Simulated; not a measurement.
# Ba3Bi3Na3, r2SCAN: a self-consistent calculation at fixed positions

Program: an electronic-structure code (development build), plane waves with its own PAW datasets. The cell is a slab in vacuum. It was generated, and needn't be a real material.

## Input

Lengths are in Å, energies in eV and positions fractional. Keys for the starting density, mixing and convergence are left out.

```yaml
crystal:
  lattice:
    - [5.195552, 0.0, 0.0]
    - [-0.421267, -8.691182, 0.0]
    - [0.0, 0.0, 23.3107223]
  atoms:
    - { symbol: Ba, position: [0.029881, 0.366055, 0.49675828] }
    - { symbol: Ba, position: [0.97955, 0.965334, 0.36463907] }
    - { symbol: Ba, position: [0.049929, 0.991279, 0.63536094] }
    - { symbol: Bi, position: [0.026798, 0.77347, 0.50324337] }
    - { symbol: Na, position: [0.516561, 0.662336, 0.57620469] }
    - { symbol: Na, position: [0.457869, 0.63198, 0.42275806] }
    - { symbol: Na, position: [0.554629, 0.022793, 0.50201199] }
    - { symbol: Bi, position: [0.513973, 0.279766, 0.61267136] }
    - { symbol: Bi, position: [0.44832, 0.259554, 0.38996248] }
kpoints:
  mp_grid: { grid: [4, 2, 1], shift: [0.5, 0.5, 0.0] }
magnetization:
  spin_polarized: false
scf:
  occupations: { method: cold, width: 0.0829 }
  lower_state_search: "off"
hamiltonian:
  pseudopotentials: { kind: paw }
  xc: r2scan
efield:
  axis: 3
  dipole_correction: true
basis:
  ecutwfc: 500
```

## Result

- Free energy: -59597.0095 eV per cell, -6621.8899 eV per atom (its zero depends on the PAW datasets)
- Energy extrapolated to zero smearing: -59597.0095 eV per cell
- Valence electrons: 102
- k-points at the start of the run: 4
- Spin: not polarised

Electrons near each atom are the smooth valence density's integral over a sphere (radii in Å: Ba 1.40, Bi 1.40, Na 1.40). The spheres may overlap, only waves up to 11 Å⁻¹ are summed, and the values aren't ionic charges.

| Atom | Electrons |
|---|---|
| Ba 1 | 7.33 |
| Ba 2 | 7.31 |
| Ba 3 | 7.32 |
| Bi 4 | 12.96 |
| Na 5 | 8.21 |
| Na 6 | 8.21 |
| Na 7 | 8.24 |
| Bi 8 | 12.87 |
| Bi 9 | 12.89 |

Long-wave Fourier components of the smooth valence density, as the integral over the cell of the density times exp(-iG·r), in electrons:

| h k l | d, Å | Re | Im |
|---|---|---|---|
| 0 0 1 | 23.311 | -85.0 | 0.36 |
| 0 0 2 | 11.655 | 44.9 | -0.47 |
| 0 1 0 | 8.691 | 7.62 | -6.24 |
| 0 1 1 | 8.144 | -3.89 | 1.43 |
| 0 1 -1 | 8.144 | -4.30 | 1.73 |
| 0 0 3 | 7.770 | -5.06 | 0.32 |
| 0 1 2 | 6.967 | -2.48 | 9.19 |
| 0 1 -2 | 6.967 | -3.23 | 9.29 |
| 0 0 4 | 5.828 | -15.4 | -0.17 |
| 0 1 3 | 5.793 | 4.10 | -18.4 |
| 0 1 -3 | 5.793 | 7.62 | -19.7 |
| 1 0 0 | 5.189 | -15.4 | -5.78 |
| 1 0 1 | 5.066 | 9.93 | 3.82 |
| 1 0 -1 | 5.066 | 14.7 | 5.29 |

This state isn't known to be the ground state.
